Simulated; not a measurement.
# Eu4Pd2Si6, PBE: a self-consistent calculation at fixed positions

Program: an electronic-structure code (development build), plane waves with its own PAW datasets. The cell is strained, with displaced atoms. It was generated, and needn't be a real material.

## Input

Lengths are in Å, energies in eV and positions fractional. Keys for the starting density, mixing and convergence are left out.

```yaml
crystal:
  lattice:
    - [4.24584, 7.318181, -0.030446]
    - [-4.317651, 7.359641, 0.055608]
    - [-0.04509, 0.007612, 4.453667]
  atoms:
    - { symbol: Eu, position: [0.488502, 0.52796, 0.991837] }
    - { symbol: Eu, position: [0.484896, 0.00186, 0.01281] }
    - { symbol: Eu, position: [0.999241, 0.481543, 0.968377] }
    - { symbol: Pd, position: [0.31343, 0.353235, 0.562316] }
    - { symbol: Pd, position: [0.667663, 0.681508, 0.490773] }
    - { symbol: Si, position: [0.15208, 0.171326, 0.515421] }
    - { symbol: Si, position: [0.845796, 0.319309, 0.527889] }
    - { symbol: Si, position: [0.690647, 0.152807, 0.486751] }
    - { symbol: Si, position: [0.83676, 0.837188, 0.541188] }
    - { symbol: Si, position: [0.15847, 0.65816, 0.489323] }
    - { symbol: Si, position: [0.364245, 0.775227, 0.505759] }
    - { symbol: Eu, position: [0.055002, 0.986735, 0.935368] }
kpoints:
  mp_grid: { grid: [3, 3, 4], shift: [0.5, 0.0, 0.0] }
magnetization:
  spin_polarized: false
scf:
  occupations: { method: fermi_dirac }
  lower_state_search: "off"
hamiltonian:
  pseudopotentials: { kind: paw }
  xc: pbe
basis:
  ecutwfc: 420
```

## Result

- Free energy: -52807.2857 eV per cell, -4400.6071 eV per atom (its zero depends on the PAW datasets)
- Energy extrapolated to zero smearing: -52805.5453 eV per cell
- Valence electrons: 128
- k-points at the start of the run: 19
- Spin: not polarised

Electrons near each atom are the smooth valence density's integral over a sphere (radii in Å: Eu 1.40, Pd 1.40, Si 1.40). The spheres may overlap, only waves up to 11 Å⁻¹ are summed, and the values aren't ionic charges.

| Atom | Electrons |
|---|---|
| Eu 1 | 14.71 |
| Eu 2 | 14.64 |
| Eu 3 | 14.69 |
| Pd 4 | 17.38 |
| Pd 5 | 17.45 |
| Si 6 | 3.43 |
| Si 7 | 3.43 |
| Si 8 | 3.26 |
| Si 9 | 3.42 |
| Si 10 | 3.53 |
| Si 11 | 3.53 |
| Eu 12 | 14.75 |

Long-wave Fourier components of the smooth valence density, as its integral over the cell times exp(-iG·r), in electrons:

| h k l | d, Å | Re | Im |
|---|---|---|---|
| 0 1 0 | 7.427 | -14.3 | 4.09 |
| 1 0 0 | 7.365 | -11.6 | -7.85 |
| 1 1 0 | 7.339 | -14.5 | -7.33 |
| 0 0 1 | 4.453 | 7.49 | 12.9 |
| 1 -1 0 | 4.281 | 23.0 | 5.21 |
| 1 2 0 | 4.266 | 23.8 | -0.64 |
| 2 1 0 | 4.230 | 21.9 | -5.26 |
| 0 1 1 | 3.852 | 16.1 | -2.82 |
| 1 0 -1 | 3.837 | 1.25 | -11.8 |
| 1 1 1 | 3.812 | 7.72 | -4.95 |
| 1 1 -1 | 3.801 | 14.4 | -7.61 |
| 0 1 -1 | 3.787 | 6.83 | 0.87 |
| 1 0 1 | 3.784 | 14.4 | -0.15 |
| 0 2 0 | 3.713 | 25.8 | 1.76 |

This state isn't known to be the ground state.
